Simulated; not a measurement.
# Nb2P2S2, a composed functional: a self-consistent calculation at fixed positions

Program: an electronic-structure code (development build), plane waves with its own PAW datasets. The cell is disordered. It was generated, and needn't be a real material.

## Input

Lengths are in Å, energies in eV and positions fractional. Keys for the starting density, mixing and convergence are left out.

```yaml
crystal:
  lattice:
    - [5.242917, 0.370184, 0.183942]
    - [-0.545984, 4.382963, -0.171453]
    - [0.327786, -0.670588, 4.795775]
  atoms:
    - { symbol: Nb, position: [0.765608, 0.448546, 0.662841] }
    - { symbol: Nb, position: [0.411978, 0.549637, 0.225556] }
    - { symbol: P, position: [0.949622, 0.257386, 0.112609] }
    - { symbol: P, position: [0.309968, 0.1225, 0.565737] }
    - { symbol: S, position: [0.577576, 0.997671, 0.936104] }
    - { symbol: S, position: [0.230884, 0.684785, 0.770836] }
kpoints:
  mp_grid: { grid: [4, 4, 4], shift: [0.5, 0.5, 0.5] }
magnetization:
  spin_polarized: false
scf:
  occupations: { method: fermi_dirac }
  lower_state_search: "off"
hamiltonian:
  pseudopotentials: { kind: paw }
  xc:
    exchange: { pbe: { weight: 1.0, kappa: 0.569, mu: 0.1267 } }
    correlation: lda
basis:
  ecutwfc: 420
```

## Result

- Free energy: -12367.8728 eV per cell, -2061.3121 eV per atom (its zero depends on the PAW datasets)
- Energy extrapolated to zero smearing: -12367.7856 eV per cell
- Valence electrons: 48
- k-points at the start of the run: 32
- Spin: not polarised

Electrons near each atom are the smooth valence density's integral over a sphere (radii in Å: Nb 1.40, P 1.39, S 1.32). The spheres may overlap, only waves up to 11 Å⁻¹ are summed, and the values aren't ionic charges.

| Atom | Electrons |
|---|---|
| Nb 1 | 11.18 |
| Nb 2 | 11.24 |
| P 3 | 4.44 |
| P 4 | 4.57 |
| S 5 | 5.52 |
| S 6 | 5.53 |

Long-wave Fourier components of the smooth valence density, as its integral over the cell times exp(-iG·r), in electrons:

| h k l | d, Å | Re | Im |
|---|---|---|---|
| 1 0 0 | 5.233 | -9.04 | 0.21 |
| 0 0 1 | 4.754 | 0.42 | 3.66 |
| 0 1 0 | 4.342 | -13.1 | -1.62 |
| 1 0 1 | 3.675 | -8.47 | 3.78 |
| 0 1 -1 | 3.538 | 3.24 | 0.10 |
| 1 -1 0 | 3.407 | -3.79 | 1.21 |
| 1 0 -1 | 3.381 | 5.25 | -5.82 |
| 1 1 0 | 3.280 | 7.46 | -5.53 |
| 1 -1 1 | 3.067 | 9.60 | -1.33 |
| 0 1 1 | 2.953 | 4.17 | 2.94 |
| 1 1 -1 | 2.811 | -4.32 | 8.41 |
| 2 0 0 | 2.616 | -3.73 | 5.69 |
| 1 1 1 | 2.600 | 4.16 | -0.39 |
| 1 -1 -1 | 2.544 | -9.27 | 13.3 |

This state isn't known to be the ground state.
